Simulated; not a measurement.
# FeCl2, PBE: a self-consistent calculation at fixed positions

Program: an electronic-structure code (development build), plane waves with its own PAW datasets. The cell is a known structure type with other elements put in, then strained and with its atoms displaced. It was generated, and needn't be a real material.

## Input

Lengths are in Å, energies in eV and positions fractional. Keys for the starting density, mixing and convergence are left out.

```yaml
crystal:
  lattice:
    - [3.596139, -0.010514, -0.017726]
    - [-1.807175, 3.107295, -0.020325]
    - [-0.029244, -0.055604, 5.947015]
  atoms:
    - { symbol: Fe, position: [0.969994, 0.894027, 0.95457] }
    - { symbol: Cl, position: [0.341199, 0.636227, 0.215963] }
    - { symbol: Cl, position: [0.594072, 0.374635, 0.760311] }
kpoints:
  mp_grid: { grid: [6, 6, 3], shift: [0.0, 0.0, 0.5] }
magnetization:
  spin_polarized: false
scf:
  occupations: { method: fermi_dirac }
  lower_state_search: "off"
hamiltonian:
  pseudopotentials: { kind: paw }
  xc: pbe
basis:
  ecutwfc: 420
```

## Result

- Free energy: -6639.6401 eV per cell, -2213.2134 eV per atom (its zero depends on the PAW datasets)
- Energy extrapolated to zero smearing: -6639.5576 eV per cell
- Valence electrons: 30
- k-points at the start of the run: 56
- Spin: not polarised

Electrons near each atom are the smooth valence density's integral over a sphere (radii in Å: Fe 1.40, Cl 1.28). The spheres may overlap, only waves up to 11 Å⁻¹ are summed, and the values aren't ionic charges.

| Atom | Electrons |
|---|---|
| Fe 1 | 15.68 |
| Cl 2 | 6.14 |
| Cl 3 | 6.39 |

Long-wave Fourier components of the smooth valence density, as the integral over the cell of the density times exp(-iG·r), in electrons:

| h k l | d, Å | Re | Im |
|---|---|---|---|
| 0 0 1 | 5.946 | 15.4 | 4.14 |
| 1 -1 0 | 3.119 | 9.96 | -5.43 |
| 1 0 0 | 3.103 | 6.41 | 1.17 |
| 0 1 0 | 3.102 | 4.13 | 7.38 |
| 0 0 2 | 2.973 | 3.03 | 5.20 |
| 1 0 -1 | 2.771 | 14.5 | -0.60 |
| 0 1 -1 | 2.771 | 5.07 | 4.67 |
| 1 -1 1 | 2.763 | 16.4 | -0.25 |
| 1 -1 -1 | 2.761 | 1.79 | -8.55 |
| 1 0 1 | 2.731 | 4.94 | 3.63 |
| 0 1 1 | 2.729 | 9.92 | 8.94 |
| 0 1 -2 | 2.167 | 10.6 | 0.59 |
| 1 0 -2 | 2.166 | 11.5 | -3.24 |
| 1 -1 2 | 2.153 | 10.1 | 1.33 |

This state isn't known to be the ground state. Spin polarisation was switched off, and a magnetic state may lie much lower.
